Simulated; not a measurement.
# Cd2B2O6, r2SCAN with spin-orbit coupling: a self-consistent calculation at fixed positions

Program: an electronic-structure code (development build), plane waves with its own PAW datasets. The cell is a known structure type with other elements put in, at an estimated volume. It was generated, and needn't be a real material.

## Input

Lengths are in Å, energies in eV and positions fractional. Keys for the starting density, mixing and convergence are left out.

```yaml
crystal:
  lattice:
    - [5.084288, 0.0, 0.0]
    - [-2.542144, 4.403126, 0.0]
    - [0.0, -2.935414, 5.307773]
  atoms:
    - { symbol: Cd, position: [0.0, 0.0, 0.0] }
    - { symbol: Cd, position: [0.5, 0.0, 0.5] }
    - { symbol: B, position: [0.25, 0.5, 0.75] }
    - { symbol: B, position: [0.75, 0.5, 0.25] }
    - { symbol: O, position: [0.54838, 0.5, 0.75] }
    - { symbol: O, position: [0.25, 0.79838, 0.75] }
    - { symbol: O, position: [0.95162, 0.20162, 0.75] }
    - { symbol: O, position: [0.45162, 0.5, 0.25] }
    - { symbol: O, position: [0.75, 0.20162, 0.25] }
    - { symbol: O, position: [0.04838, 0.79838, 0.25] }
kpoints:
  mp_grid: { grid: [4, 5, 4], shift: [0.0, 0.5, 0.0] }
magnetization:
  noncollinear: true
  spin_orbit: true
scf:
  occupations: { method: fermi_dirac }
hamiltonian:
  pseudopotentials: { kind: paw_fr }
  xc: r2scan
basis:
  ecutwfc: 500
```

## Result

- Free energy: -20243.2685 eV per cell, -2024.3268 eV per atom (its zero depends on the PAW datasets)
- Energy extrapolated to zero smearing: -20243.1754 eV per cell
- Valence electrons: 82
- k-points at the start of the run: 42
- Spin: spinor wavefunctions, with every site's spin moment under 0.01 μB

Electrons near each atom are the smooth valence density's integral over a sphere (radii in Å: Cd 1.40, B 1.15, O 0.95). The spheres may overlap, only waves up to 11 Å⁻¹ are summed, and the values aren't ionic charges.

| Atom | Electrons |
|---|---|
| Cd 1 | 18.73 |
| Cd 2 | 18.73 |
| B 3 | 3.77 |
| B 4 | 3.77 |
| O 5 | 5.68 |
| O 6 | 5.68 |
| O 7 | 5.68 |
| O 8 | 5.68 |
| O 9 | 5.68 |
| O 10 | 5.68 |

Long-wave Fourier components of the smooth valence density, as its integral over the cell times exp(-iG·r), in electrons:

| h k l | d, Å | Re | Im |
|---|---|---|---|
| 1 0 -1 | 3.853 | 23.5 | 0.00 |
| 1 -1 1 | 3.853 | 23.5 | 0.00 |
| 0 1 0 | 3.853 | 23.5 | 0.00 |
| 0 1 -2 | 2.953 | 32.2 | 0.00 |
| 1 0 1 | 2.953 | 32.2 | 0.00 |
| 1 -1 -1 | 2.953 | 32.2 | 0.00 |
| 0 0 2 | 2.654 | -1.64 | 0.00 |
| 1 1 -1 | 2.542 | 14.1 | 0.00 |
| 1 -2 1 | 2.542 | 14.1 | 0.00 |
| 2 -1 0 | 2.542 | 14.1 | 0.00 |
| 1 1 -2 | 2.293 | -17.7 | 0.00 |
| 1 -2 2 | 2.293 | 17.7 | 0.00 |
| 2 -1 1 | 2.293 | -17.7 | 0.00 |
| 2 -1 -1 | 2.293 | 17.7 | 0.00 |

A later search on this cell and these settings reached a state 5.8 meV per atom lower, so the state above isn't the ground state.
